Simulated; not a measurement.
# Lu6Sb2Fe, PBE: a self-consistent calculation at fixed positions

Program: an electronic-structure code (development build), plane waves with its own PAW datasets. The cell is strained, with displaced atoms. It was generated, and needn't be a real material.

## Input

Lengths are in Å, energies in eV and positions fractional. Keys for the starting density, mixing and convergence are left out.

```yaml
crystal:
  lattice:
    - [7.998012, -0.206928, -0.197795]
    - [-4.178211, 6.996001, 0.163903]
    - [-0.101884, 0.038664, 4.180344]
  atoms:
    - { symbol: Lu, position: [0.610243, 0.992908, 0.486002] }
    - { symbol: Lu, position: [0.409472, 0.407924, 0.506121] }
    - { symbol: Lu, position: [0.010811, 0.613748, 0.513402] }
    - { symbol: Sb, position: [0.331806, 0.669635, 0.986041] }
    - { symbol: Sb, position: [0.668749, 0.334098, 0.976744] }
    - { symbol: Lu, position: [0.234838, 0.98813, 0.00918] }
    - { symbol: Lu, position: [0.775124, 0.774214, 0.004966] }
    - { symbol: Lu, position: [0.991449, 0.23097, 0.003278] }
    - { symbol: Fe, position: [0.997334, 0.006861, 0.519185] }
kpoints:
  mp_grid: { grid: [3, 3, 4], shift: [0.0, 0.0, 0.0] }
magnetization:
  spin_polarized: false
scf:
  occupations: { method: fermi_dirac }
  lower_state_search: "off"
hamiltonian:
  pseudopotentials: { kind: paw }
  xc: pbe
basis:
  ecutwfc: 420
```

## Result

- Free energy: -105848.4862 eV per cell, -11760.9429 eV per atom (its zero depends on the PAW datasets)
- Energy extrapolated to zero smearing: -105848.3634 eV per cell
- Valence electrons: 196
- k-points at the start of the run: 19
- Spin: not polarised

Electrons near each atom are the smooth valence density's integral over a sphere (radii in Å: Lu 1.40, Sb 1.40, Fe 1.40). The spheres may overlap, only waves up to 11 Å⁻¹ are summed, and the values aren't ionic charges.

| Atom | Electrons |
|---|---|
| Lu 1 | 22.82 |
| Lu 2 | 22.76 |
| Lu 3 | 22.82 |
| Sb 4 | 13.30 |
| Sb 5 | 13.27 |
| Lu 6 | 22.93 |
| Lu 7 | 22.99 |
| Lu 8 | 22.94 |
| Fe 9 | 15.66 |

Long-wave Fourier components of the smooth valence density, as its integral over the cell times exp(-iG·r), in electrons:

| h k l | d, Å | Re | Im |
|---|---|---|---|
| 1 -1 0 | 7.065 | 13.8 | 1.96 |
| 0 1 0 | 6.885 | 17.3 | 4.65 |
| 1 0 0 | 6.758 | 16.6 | 2.08 |
| 0 0 1 | 4.176 | 9.05 | 2.77 |
| 1 -2 0 | 4.070 | -8.96 | 10.4 |
| 2 -1 0 | 3.991 | -11.7 | -2.59 |
| 1 1 0 | 3.894 | 1.20 | 10.2 |
| 1 -1 -1 | 3.679 | 5.77 | -2.40 |
| 1 0 -1 | 3.606 | 12.2 | -1.95 |
| 0 1 1 | 3.598 | 12.8 | -5.17 |
| 0 1 -1 | 3.544 | 12.2 | 3.52 |
| 2 -2 0 | 3.532 | 9.92 | 1.81 |
| 1 -1 1 | 3.517 | 9.35 | -1.67 |
| 1 0 1 | 3.502 | 13.1 | 2.08 |

This state isn't known to be the ground state.
